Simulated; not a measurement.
# Ge2FK2Pb2, a composed functional: a self-consistent calculation at fixed positions

Program: an electronic-structure code (development build), plane waves with its own PAW datasets. The cell is a known structure type with other elements put in, at an estimated volume. It was generated, and needn't be a real material.

## Input

Lengths are in Å, energies in eV and positions fractional. Keys for the starting density, mixing and convergence are left out.

```yaml
crystal:
  lattice:
    - [2.85288, 4.94133, 0.0]
    - [-2.85288, 4.94133, 0.0]
    - [0.0, 0.0, 7.692134]
  atoms:
    - { symbol: Ge, position: [0.0, 0.0, 0.28] }
    - { symbol: Ge, position: [0.0, 0.0, 0.72] }
    - { symbol: F, position: [0.0, 0.0, 0.5] }
    - { symbol: K, position: [0.3333, 0.3334, 0.5] }
    - { symbol: K, position: [0.6667, 0.6666, 0.5] }
    - { symbol: Pb, position: [0.3333, 0.3334, 0.0] }
    - { symbol: Pb, position: [0.6667, 0.6666, 0.0] }
kpoints:
  mp_grid: { grid: [4, 4, 3], shift: [0.0, 0.0, 0.0] }
magnetization:
  spin_polarized: false
scf:
  occupations: { method: gaussian, width: 0.0132 }
  lower_state_search: "off"
hamiltonian:
  pseudopotentials: { kind: paw }
  xc: { exchange: { rpw86: 0.68, b88: 0.32 }, correlation: pbesol }
basis:
  ecutwfc: 420
```

## Result

- Free energy: -36559.1497 eV per cell, -5222.7357 eV per atom (its zero depends on the PAW datasets)
- Energy extrapolated to zero smearing: -36559.1483 eV per cell
- Valence electrons: 81
- k-points at the start of the run: 14
- Spin: not polarised

Electrons near each atom are the smooth valence density's integral over a sphere (radii in Å: Ge 1.40, F 0.96, K 1.40, Pb 1.40). The spheres may overlap, only waves up to 11 Å⁻¹ are summed, and the values aren't ionic charges.

| Atom | Electrons |
|---|---|
| Ge 1 | 13.41 |
| Ge 2 | 13.41 |
| F 3 | 6.97 |
| K 4 | 7.88 |
| K 5 | 7.88 |
| Pb 6 | 11.88 |
| Pb 7 | 11.88 |

Long-wave Fourier components of the smooth valence density, as its integral over the cell times exp(-iG·r), in electrons:

| h k l | d, Å | Re | Im |
|---|---|---|---|
| 0 0 1 | 7.692 | -2.27 | 0.00 |
| 0 1 0 | 4.941 | 12.5 | 0.00 |
| 1 1 0 | 4.941 | 12.5 | 0.00 |
| 1 0 0 | 4.941 | 12.5 | 0.00 |
| 0 1 1 | 4.157 | -13.7 | 0.00 |
| 0 1 -1 | 4.157 | -13.7 | 0.00 |
| 1 0 1 | 4.157 | -13.7 | 0.00 |
| 1 0 -1 | 4.157 | -13.7 | 0.00 |
| 1 1 1 | 4.157 | -13.7 | 0.00 |
| 1 1 -1 | 4.157 | -13.7 | 0.00 |
| 0 0 2 | 3.846 | 15.5 | 0.00 |
| 0 1 2 | 3.035 | -25.4 | 0.00 |
| 0 1 -2 | 3.035 | -25.4 | 0.00 |
| 1 0 2 | 3.035 | -25.4 | 0.00 |

This state isn't known to be the ground state.
